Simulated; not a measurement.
# SSe, r2SCAN: a self-consistent calculation at fixed positions

Program: an electronic-structure code (development build), plane waves with its own PAW datasets. The system is an isolated atom, molecule or cluster in a periodic box.

## Input

Lengths are in Å, energies in eV and positions fractional. Keys for the starting density, mixing and convergence are left out.

```yaml
crystal:
  lattice:
    - [10.186319, 0.0, 0.0]
    - [0.0, 11.825951, 0.0]
    - [0.0, 0.0, 11.250065]
  atoms:
    - { symbol: S, position: [0.509091517, 0.555591374, 0.561325385], spin: 2.0 }
    - { symbol: Se, position: [0.490908483, 0.444408626, 0.438674615] }
kpoints:
  mp_grid: { grid: [1, 1, 1], shift: [0.0, 0.0, 0.0] }
magnetization:
  spin_polarized: true
scf:
  occupations: { method: gaussian, width: 0.1942 }
hamiltonian:
  pseudopotentials: { kind: paw }
  xc: r2scan
basis:
  ecutwfc: 500
```

## Result

- Free energy: -6382.5170 eV per cell, -3191.2585 eV per atom (its zero depends on the PAW datasets)
- Energy extrapolated to zero smearing: -6382.5170 eV per cell
- Valence electrons: 22
- k-points at the start of the run: 1
- Spin: collinear
- Total spin moment of the cell: about 2.0 μB

Electrons near each atom are the smooth valence density's integral over a sphere (radii in Å: S 1.32, Se 1.40). The spheres may overlap, only waves up to 11 Å⁻¹ are summed, and the values aren't ionic charges. The spin moments are the program's own, from other spheres that don't overlap.

| Atom | Electrons | Spin moment, μB |
|---|---|---|
| S 1 | 5.49 | 0.40 |
| Se 2 | 15.24 | 0.30 |

Long-wave Fourier components of the smooth valence density, as its integral over the cell times exp(-iG·r), in electrons:

| h k l | d, Å | Re | Im |
|---|---|---|---|
| 0 1 0 | 11.826 | -19.9 | -3.34 |
| 0 0 1 | 11.250 | -19.6 | -3.66 |
| 1 0 0 | 10.186 | -20.9 | -0.55 |
| 0 1 1 | 8.151 | 15.1 | 6.44 |
| 0 1 -1 | 8.151 | 20.3 | -0.35 |
| 1 1 0 | 7.718 | 18.5 | 3.79 |
| 1 -1 0 | 7.718 | 19.3 | -2.76 |
| 1 0 1 | 7.551 | 18.2 | 4.09 |
| 1 0 -1 | 7.551 | 19.0 | -3.08 |
| 1 1 1 | 6.364 | -13.7 | -6.72 |
| 1 1 -1 | 6.364 | -19.4 | -0.20 |
| 1 -1 1 | 6.364 | -19.3 | -0.88 |
| 1 -1 -1 | 6.364 | -15.1 | 5.92 |
| 0 2 0 | 5.913 | 14.6 | 6.03 |

This state isn't known to be the ground state.
